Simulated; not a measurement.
# SrHGeRu, a composed functional: a self-consistent calculation at fixed positions

Program: an electronic-structure code (development build), plane waves with its own PAW datasets. The cell is a known structure type with other elements put in, then strained and with its atoms displaced. It was generated, and needn't be a real material.

## Input

Lengths are in Å, energies in eV and positions fractional. Keys for the starting density, mixing and convergence are left out.

```yaml
crystal:
  lattice:
    - [4.251299, 0.001372, -0.070241]
    - [-2.124462, 3.60756, 0.073689]
    - [-0.082669, 0.052414, 5.061652]
  atoms:
    - { symbol: Sr, position: [0.004961, 0.016415, 0.017617] }
    - { symbol: H, position: [0.6656, 0.338363, 0.898391] }
    - { symbol: Ge, position: [0.311138, 0.657928, 0.425983] }
    - { symbol: Ru, position: [0.675154, 0.340103, 0.556578] }
kpoints:
  mp_grid: { grid: [3, 3, 2], shift: [0, 0, 0] }
magnetization:
  spin_polarized: false
scf:
  occupations: { method: fermi_dirac }
hamiltonian:
  pseudopotentials: { kind: paw }
  xc:
    exchange: pbe
    correlation: pbe
    exx: { coeff: 0.369, omega: 0.177 }
basis:
  ecutwfc: 420
```

## Result

The hybrid ran on the mesh above. Its free energy and density were then corrected to a 5×5×4 mesh, by adding the change that a PBE run showed between the two meshes.

- Free energy: -13742.5516 eV per cell, -3435.6379 eV per atom (its zero depends on the PAW datasets)
- Valence electrons: 41
- k-points at the start of the run: 10
- Spin: not polarised

Electrons near each atom are the smooth valence density's integral over a sphere (radii in Å: Sr 1.40, H 0.66, Ge 1.40, Ru 1.40). The spheres may overlap, only waves up to 11 Å⁻¹ are summed, and the values aren't ionic charges.

| Atom | Electrons |
|---|---|
| Sr 1 | 8.03 |
| H 2 | 0.69 |
| Ge 3 | 13.04 |
| Ru 4 | 15.20 |

Long-wave Fourier components of the smooth valence density, as its integral over the cell times exp(-iG·r), in electrons:

| h k l | d, Å | Re | Im |
|---|---|---|---|
| 0 0 1 | 5.059 | -15.4 | -1.02 |
| 1 0 0 | 3.664 | -3.83 | 0.69 |
| 1 -1 0 | 3.660 | -6.60 | -1.28 |
| 0 1 0 | 3.608 | -6.66 | -1.84 |
| 1 -1 -1 | 3.022 | 7.00 | 0.49 |
| 1 0 -1 | 2.992 | 19.0 | 0.96 |
| 0 1 1 | 2.967 | 20.4 | -0.74 |
| 1 0 1 | 2.943 | 4.10 | -0.27 |
| 1 -1 1 | 2.912 | 20.2 | 0.49 |
| 0 1 -1 | 2.908 | 6.79 | -0.49 |
| 0 0 2 | 2.529 | 14.9 | 1.52 |
| 2 -1 0 | 2.125 | 16.8 | 1.43 |
| 1 -1 -2 | 2.120 | 5.63 | 1.82 |
| 1 0 -2 | 2.099 | -10.1 | 1.35 |

This state isn't known to be the ground state.
